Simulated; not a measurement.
# GeBaAg2Se4, a composed functional: a self-consistent calculation at fixed positions

Program: an electronic-structure code (development build), plane waves with its own PAW datasets. The cell is strained, with displaced atoms. It was generated, and needn't be a real material.

## Input

Lengths are in Å, energies in eV and positions fractional. Keys for the starting density, mixing and convergence are left out.

```yaml
crystal:
  lattice:
    - [-3.575758, 3.722175, 4.168741]
    - [3.564194, -3.640034, 4.086563]
    - [3.601455, 3.665006, -4.096453]
  atoms:
    - { symbol: Ge, position: [0.447217, 0.455642, 0.972901] }
    - { symbol: Ba, position: [0.98192, 0.044286, 0.030395] }
    - { symbol: Ag, position: [0.723099, 0.223366, 0.513216] }
    - { symbol: Ag, position: [0.294878, 0.782802, 0.468695] }
    - { symbol: Se, position: [0.855388, 0.840968, 0.382323] }
    - { symbol: Se, position: [0.523935, 0.466847, 0.642214] }
    - { symbol: Se, position: [0.15158, 0.568837, 0.006807] }
    - { symbol: Se, position: [0.522315, 0.189881, 0.027136] }
kpoints:
  mp_grid: { grid: [3, 4, 4], shift: [0.0, 0.0, 0.5] }
magnetization:
  spin_polarized: false
scf:
  occupations: { method: fermi_dirac }
  lower_state_search: "off"
hamiltonian:
  pseudopotentials: { kind: paw }
  xc: { exchange: r2scan, correlation: pbesol }
basis:
  ecutwfc: 500
```

## Result

- Free energy: -47449.2985 eV per cell, -5931.1623 eV per atom (its zero depends on the PAW datasets)
- Energy extrapolated to zero smearing: -47449.2984 eV per cell
- Valence electrons: 126
- k-points at the start of the run: 24
- Spin: not polarised

Electrons near each atom are the smooth valence density's integral over a sphere (radii in Å: Ge 1.40, Ba 1.40, Ag 1.40, Se 1.40). The spheres may overlap, only waves up to 11 Å⁻¹ are summed, and the values aren't ionic charges.

| Atom | Electrons |
|---|---|
| Ge 1 | 13.42 |
| Ba 2 | 7.30 |
| Ag 3 | 18.06 |
| Ag 4 | 17.95 |
| Se 5 | 15.03 |
| Se 6 | 15.19 |
| Se 7 | 15.21 |
| Se 8 | 15.44 |

Long-wave Fourier components of the smooth valence density, as the integral over the cell of the density times exp(-iG·r), in electrons:

| h k l | d, Å | Re | Im |
|---|---|---|---|
| 1 0 0 | 5.559 | -23.2 | 1.03 |
| 0 1 -1 | 5.451 | -28.9 | 1.20 |
| 1 0 -1 | 5.419 | -2.71 | -5.66 |
| 0 1 0 | 5.403 | -12.7 | -3.46 |
| 0 0 1 | 5.161 | -5.65 | -2.56 |
| 1 -1 0 | 5.125 | -6.70 | -7.01 |
| 1 1 -1 | 4.127 | -30.8 | 10.1 |
| 1 -1 1 | 3.693 | 11.6 | 5.07 |
| 1 -1 -1 | 3.583 | 8.28 | -4.40 |
| 1 1 0 | 3.242 | 39.2 | 37.1 |
| 2 0 -1 | 3.239 | 27.3 | -26.3 |
| 1 1 -2 | 3.205 | 31.2 | 35.8 |
| 0 2 -1 | 3.190 | 30.0 | -38.9 |
| 1 0 1 | 3.075 | -0.94 | -31.5 |

This state isn't known to be the ground state.
